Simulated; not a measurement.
# Tb3Sn3Mg3, PBE: a self-consistent calculation at fixed positions

Program: an electronic-structure code (development build), plane waves with its own PAW datasets. The cell is a known structure type with other elements put in, then strained and with its atoms displaced. It was generated, and needn't be a real material.

## Input

Lengths are in Å, energies in eV and positions fractional. Keys for the starting density, mixing and convergence are left out.

```yaml
crystal:
  lattice:
    - [3.865113, 6.520305, -0.102511]
    - [-3.758532, 6.45877, -0.025349]
    - [-0.046925, -0.044893, 4.732316]
  atoms:
    - { symbol: Tb, position: [0.575951, 0.427728, 0.510413] }
    - { symbol: Tb, position: [0.436483, 0.999757, 0.505552] }
    - { symbol: Tb, position: [0.004243, 0.573934, 0.502472] }
    - { symbol: Sn, position: [0.317186, 0.333546, 0.994387] }
    - { symbol: Sn, position: [0.662061, 0.672894, 0.995135] }
    - { symbol: Sn, position: [0.003119, 0.998281, 0.502417] }
    - { symbol: Mg, position: [0.236712, 0.768255, 0.004725] }
    - { symbol: Mg, position: [0.750812, 0.001374, 0.976608] }
    - { symbol: Mg, position: [0.000379, 0.246831, 0.006216] }
kpoints:
  mp_grid: { grid: [3, 3, 4], shift: [0.5, 0.5, 0.5] }
magnetization:
  spin_polarized: false
scf:
  occupations: { method: fermi_dirac }
  lower_state_search: "off"
hamiltonian:
  pseudopotentials: { kind: paw }
  xc: pbe
basis:
  ecutwfc: 420
```

## Result

- Free energy: -53665.3054 eV per cell, -5962.8117 eV per atom (its zero depends on the PAW datasets)
- Energy extrapolated to zero smearing: -53664.0033 eV per cell
- Valence electrons: 129
- k-points at the start of the run: 18
- Spin: not polarised

Electrons near each atom are the smooth valence density's integral over a sphere (radii in Å: Tb 1.40, Sn 1.40, Mg 1.40). The spheres may overlap, only waves up to 11 Å⁻¹ are summed, and the values aren't ionic charges.

| Atom | Electrons |
|---|---|
| Tb 1 | 16.83 |
| Tb 2 | 16.86 |
| Tb 3 | 16.86 |
| Sn 4 | 12.42 |
| Sn 5 | 12.42 |
| Sn 6 | 12.37 |
| Mg 7 | 8.94 |
| Mg 8 | 8.95 |
| Mg 9 | 8.97 |

Long-wave Fourier components of the smooth valence density, as its integral over the cell times exp(-iG·r), in electrons:

| h k l | d, Å | Re | Im |
|---|---|---|---|
| 1 0 0 | 6.618 | -2.96 | -0.25 |
| 0 1 0 | 6.527 | -2.64 | 0.42 |
| 1 1 0 | 6.488 | -5.31 | -0.01 |
| 0 0 1 | 4.731 | -9.07 | 3.32 |
| 1 0 -1 | 3.899 | 1.97 | 0.43 |
| 1 1 -1 | 3.858 | -0.22 | -1.37 |
| 0 1 1 | 3.844 | 0.47 | 0.24 |
| 0 1 -1 | 3.817 | -0.03 | -0.63 |
| 1 -1 0 | 3.811 | 5.19 | -6.53 |
| 1 0 1 | 3.801 | -1.03 | -2.56 |
| 1 1 1 | 3.788 | -2.89 | -1.68 |
| 2 1 0 | 3.788 | 7.75 | 9.44 |
| 1 2 0 | 3.736 | 5.79 | -6.30 |
| 2 0 0 | 3.309 | 20.0 | -4.78 |

This state isn't known to be the ground state.
